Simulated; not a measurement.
# N2O6B2, a composed functional: a self-consistent calculation at fixed positions

Program: an electronic-structure code (development build), plane waves with its own PAW datasets. The cell is a known structure type with other elements put in, at an estimated volume. It was generated, and needn't be a real material.

## Input

Lengths are in Å, energies in eV and positions fractional. Keys for the starting density, mixing and convergence are left out.

```yaml
crystal:
  lattice:
    - [2.231489, 3.865049, 0.0]
    - [-2.231489, 3.865049, 0.0]
    - [0.0, -2.576699, 4.629211]
  atoms:
    - { symbol: "N", position: [0.0, 0.0, 0.0] }
    - { symbol: "N", position: [0.5, 0.5, 0.5] }
    - { symbol: O, position: [0.95, 0.25, 0.75] }
    - { symbol: O, position: [0.55, 0.95, 0.75] }
    - { symbol: O, position: [0.25, 0.55, 0.75] }
    - { symbol: O, position: [0.05, 0.75, 0.25] }
    - { symbol: O, position: [0.45, 0.05, 0.25] }
    - { symbol: O, position: [0.75, 0.45, 0.25] }
    - { symbol: B, position: [0.25, 0.25, 0.75] }
    - { symbol: B, position: [0.75, 0.75, 0.25] }
kpoints:
  mp_grid: { grid: [5, 5, 4], shift: [0.5, 0.5, 0.0] }
magnetization:
  spin_polarized: false
scf:
  occupations: { method: fermi_dirac, width: 0.0408 }
  lower_state_search: "off"
hamiltonian:
  pseudopotentials: { kind: paw }
  xc: { exchange: r2scan, correlation: pbesol }
basis:
  ecutwfc: 500
```

## Result

- Free energy: -4487.8005 eV per cell, -448.7801 eV per atom (its zero depends on the PAW datasets)
- Energy extrapolated to zero smearing: -4487.8005 eV per cell
- Valence electrons: 52
- k-points at the start of the run: 33
- Spin: not polarised

Electrons near each atom are the smooth valence density's integral over a sphere (radii in Å: N 1.02, O 0.95, B 1.15). The spheres may overlap, only waves up to 11 Å⁻¹ are summed, and the values aren't ionic charges.

| Atom | Electrons |
|---|---|
| N 1 | 4.07 |
| N 2 | 4.07 |
| O 3 | 5.77 |
| O 4 | 5.77 |
| O 5 | 5.77 |
| O 6 | 5.77 |
| O 7 | 5.77 |
| O 8 | 5.77 |
| B 9 | 5.75 |
| B 10 | 5.75 |

Long-wave Fourier components of the smooth valence density, as its integral over the cell times exp(-iG·r), in electrons:

| h k l | d, Å | Re | Im |
|---|---|---|---|
| 1 1 0 | 3.377 | 0.14 | 0.00 |
| 0 1 -1 | 3.377 | 0.14 | 0.00 |
| 1 0 -1 | 3.377 | 0.14 | 0.00 |
| 0 1 1 | 2.583 | 9.89 | 0.00 |
| 1 0 1 | 2.583 | 9.89 | 0.00 |
| 1 1 -2 | 2.583 | 9.89 | 0.00 |
| 0 0 2 | 2.315 | -18.5 | 0.00 |
| 1 2 -1 | 2.232 | -4.31 | 0.00 |
| 1 -1 0 | 2.232 | -4.31 | 0.00 |
| 2 1 -1 | 2.232 | -4.31 | 0.00 |
| 1 2 0 | 2.010 | -15.1 | 0.00 |
| 1 2 -2 | 2.010 | 15.1 | 0.00 |
| 2 1 0 | 2.010 | 15.1 | 0.00 |
| 1 -1 1 | 2.010 | -15.1 | 0.00 |

This state isn't known to be the ground state.
